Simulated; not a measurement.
# O2Zr2, a composed functional: a self-consistent calculation at fixed positions

Program: an electronic-structure code (development build), plane waves with its own PAW datasets. The cell is a known structure type with other elements put in, at an estimated volume. It was generated, and needn't be a real material.

## Input

Lengths are in Å, energies in eV and positions fractional. Keys for the starting density, mixing and convergence are left out.

```yaml
crystal:
  lattice:
    - [3.073464, 0.0, 0.0]
    - [0.0, 3.073464, 0.0]
    - [0.0, 0.0, 5.851812]
  atoms:
    - { symbol: O, position: [0.0, 0.5, 0.105] }
    - { symbol: O, position: [0.5, 0.0, 0.895] }
    - { symbol: Zr, position: [0.0, 0.5, 0.645] }
    - { symbol: Zr, position: [0.5, 0.0, 0.355] }
kpoints:
  mp_grid: { grid: [6, 6, 3], shift: [0.0, 0.0, 0.0] }
magnetization:
  spin_polarized: false
scf:
  occupations: { method: fermi_dirac }
  lower_state_search: "off"
hamiltonian:
  pseudopotentials: { kind: paw }
  xc: { exchange: r2scan, correlation: pbe }
basis:
  ecutwfc: 500
```

## Result

- Free energy: -9523.3706 eV per cell, -2380.8426 eV per atom (its zero depends on the PAW datasets)
- Energy extrapolated to zero smearing: -9523.3563 eV per cell
- Valence electrons: 36
- k-points at the start of the run: 20
- Spin: not polarised

Electrons near each atom are the smooth valence density's integral over a sphere (radii in Å: O 0.95, Zr 1.40). The spheres may overlap, only waves up to 11 Å⁻¹ are summed, and the values aren't ionic charges.

| Atom | Electrons |
|---|---|
| O 1 | 5.45 |
| O 2 | 5.45 |
| Zr 3 | 10.21 |
| Zr 4 | 10.21 |

Long-wave Fourier components of the smooth valence density, as its integral over the cell times exp(-iG·r), in electrons:

| h k l | d, Å | Re | Im |
|---|---|---|---|
| 0 0 1 | 5.852 | -2.98 | 0.00 |
| 0 0 2 | 2.926 | -0.33 | 0.00 |
| 0 1 1 | 2.721 | 0.00 | -3.12 |
| 0 1 -1 | 2.721 | 0.00 | 3.12 |
| 1 0 1 | 2.721 | 0.00 | 3.12 |
| 1 0 -1 | 2.721 | 0.00 | -3.12 |
| 1 1 0 | 2.173 | -13.7 | 0.00 |
| 1 -1 0 | 2.173 | -13.7 | 0.00 |
| 0 1 2 | 2.119 | 0.00 | 13.2 |
| 0 1 -2 | 2.119 | 0.00 | -13.2 |
| 1 0 2 | 2.119 | 0.00 | -13.2 |
| 1 0 -2 | 2.119 | 0.00 | 13.2 |
| 1 1 1 | 2.037 | -0.92 | 0.00 |
| 1 1 -1 | 2.037 | -0.92 | 0.00 |

This state isn't known to be the ground state.
